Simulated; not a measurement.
# Sc2I4O2, a composed functional: a self-consistent calculation at fixed positions

Program: an electronic-structure code (development build), plane waves with its own PAW datasets. The cell is a known structure type with other elements put in, then strained and with its atoms displaced. It was generated, and needn't be a real material.

## Input

Lengths are in Å, energies in eV and positions fractional. Keys for the starting density, mixing and convergence are left out.

```yaml
crystal:
  lattice:
    - [-0.035143, 3.8262, -0.040735]
    - [7.695929, -1.98272, 0.004825]
    - [1.996671, 0.057967, -7.450027]
  atoms:
    - { symbol: Sc, position: [0.003397, 0.001478, 0.711744] }
    - { symbol: Sc, position: [0.005338, 0.995999, 0.291754] }
    - { symbol: I, position: [0.135391, 0.255261, 0.935429] }
    - { symbol: I, position: [0.869806, 0.741802, 0.06892] }
    - { symbol: I, position: [0.158605, 0.310793, 0.415474] }
    - { symbol: I, position: [0.831008, 0.691434, 0.587303] }
    - { symbol: O, position: [0.50101, 0.99062, 0.704351] }
    - { symbol: O, position: [0.516832, 0.999966, 0.292654] }
kpoints:
  mp_grid: { grid: [5, 3, 3], shift: [0.5, 0.5, 0.0] }
magnetization:
  spin_polarized: false
scf:
  occupations: { method: fermi_dirac }
  lower_state_search: "off"
hamiltonian:
  pseudopotentials: { kind: paw }
  xc: { exchange: r2scan, correlation: pbe }
basis:
  ecutwfc: 500
```

## Result

- Free energy: -35535.7324 eV per cell, -4441.9666 eV per atom (its zero depends on the PAW datasets)
- Energy extrapolated to zero smearing: -35535.6234 eV per cell
- Valence electrons: 102
- k-points at the start of the run: 23
- Spin: not polarised

Electrons near each atom are the smooth valence density's integral over a sphere (radii in Å: Sc 1.40, I 1.40, O 0.95). The spheres may overlap, only waves up to 11 Å⁻¹ are summed, and the values aren't ionic charges.

| Atom | Electrons |
|---|---|
| Sc 1 | 10.08 |
| Sc 2 | 10.10 |
| I 3 | 15.06 |
| I 4 | 15.06 |
| I 5 | 15.10 |
| I 6 | 15.10 |
| O 7 | 5.73 |
| O 8 | 5.73 |

Long-wave Fourier components of the smooth valence density, as its integral over the cell times exp(-iG·r), in electrons:

| h k l | d, Å | Re | Im |
|---|---|---|---|
| 0 0 1 | 7.445 | -6.29 | -0.13 |
| 0 1 0 | 7.411 | 18.5 | 0.56 |
| 0 1 1 | 6.110 | -1.73 | -0.09 |
| 0 1 -1 | 4.677 | 2.20 | -0.37 |
| 0 1 2 | 3.741 | 10.8 | -0.92 |
| 0 2 1 | 3.728 | -5.64 | -0.89 |
| 1 -1 0 | 3.725 | 35.7 | 0.51 |
| 0 0 2 | 3.722 | 5.49 | -0.51 |
| 0 2 0 | 3.706 | -16.1 | 0.65 |
| 1 0 0 | 3.683 | 32.3 | 0.32 |
| 1 0 1 | 3.419 | 0.42 | -1.10 |
| 1 -1 -1 | 3.393 | -0.41 | -1.41 |
| 1 -1 1 | 3.272 | 4.60 | -0.44 |
| 1 0 -1 | 3.195 | 5.53 | -0.12 |

This state isn't known to be the ground state.
